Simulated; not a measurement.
# PrAg2Si2, PBE: a self-consistent calculation at fixed positions

Program: an electronic-structure code (development build), plane waves with its own PAW datasets. The cell is disordered. It was generated, and needn't be a real material.

## Input

Lengths are in Å, energies in eV and positions fractional. Keys for the starting density, mixing and convergence are left out.

```yaml
crystal:
  lattice:
    - [4.874939, 0.666175, -0.240441]
    - [-0.121074, 4.585886, -0.997196]
    - [-0.182718, 0.619385, 4.586552]
  atoms:
    - { symbol: Pr, position: [0.563037, 0.079196, 0.126838] }
    - { symbol: Ag, position: [0.119645, 0.023435, 0.565444] }
    - { symbol: Ag, position: [0.476168, 0.532291, 0.658467] }
    - { symbol: Si, position: [0.923121, 0.548749, 0.410756] }
    - { symbol: Si, position: [0.95821, 0.457574, 0.906744] }
kpoints:
  mp_grid: { grid: [4, 4, 4], shift: [0.0, 0.5, 0.5] }
magnetization:
  spin_polarized: false
scf:
  occupations: { method: fermi_dirac }
  lower_state_search: "off"
hamiltonian:
  pseudopotentials: { kind: paw }
  xc: pbe
basis:
  ecutwfc: 420
```

## Result

- Free energy: -23386.7184 eV per cell, -4677.3437 eV per atom (its zero depends on the PAW datasets)
- Energy extrapolated to zero smearing: -23386.4478 eV per cell
- Valence electrons: 59
- k-points at the start of the run: 32
- Spin: not polarised

Electrons near each atom are the smooth valence density's integral over a sphere (radii in Å: Pr 1.40, Ag 1.40, Si 1.40). The spheres may overlap, only waves up to 11 Å⁻¹ are summed, and the values aren't ionic charges.

| Atom | Electrons |
|---|---|
| Pr 1 | 10.38 |
| Ag 2 | 18.19 |
| Ag 3 | 18.19 |
| Si 4 | 3.50 |
| Si 5 | 3.45 |

Long-wave Fourier components of the smooth valence density, as its integral over the cell times exp(-iG·r), in electrons:

| h k l | d, Å | Re | Im |
|---|---|---|---|
| 1 0 0 | 4.883 | -7.90 | -8.04 |
| 0 1 0 | 4.651 | 3.31 | -3.24 |
| 0 0 1 | 4.609 | -17.0 | 13.3 |
| 1 1 0 | 3.574 | 15.6 | -7.50 |
| 1 0 -1 | 3.458 | -13.5 | 14.3 |
| 0 1 -1 | 3.397 | 2.11 | 7.38 |
| 1 0 1 | 3.255 | 1.56 | 7.83 |
| 1 -1 0 | 3.194 | 15.0 | -4.49 |
| 0 1 1 | 3.163 | -4.36 | -11.6 |
| 1 1 -1 | 2.970 | -23.9 | -4.01 |
| 1 1 1 | 2.698 | -7.91 | 25.7 |
| 1 -1 1 | 2.636 | -18.9 | 19.6 |
| 1 -1 -1 | 2.614 | -16.3 | -11.8 |
| 2 0 0 | 2.442 | 14.2 | -9.67 |

This state isn't known to be the ground state.
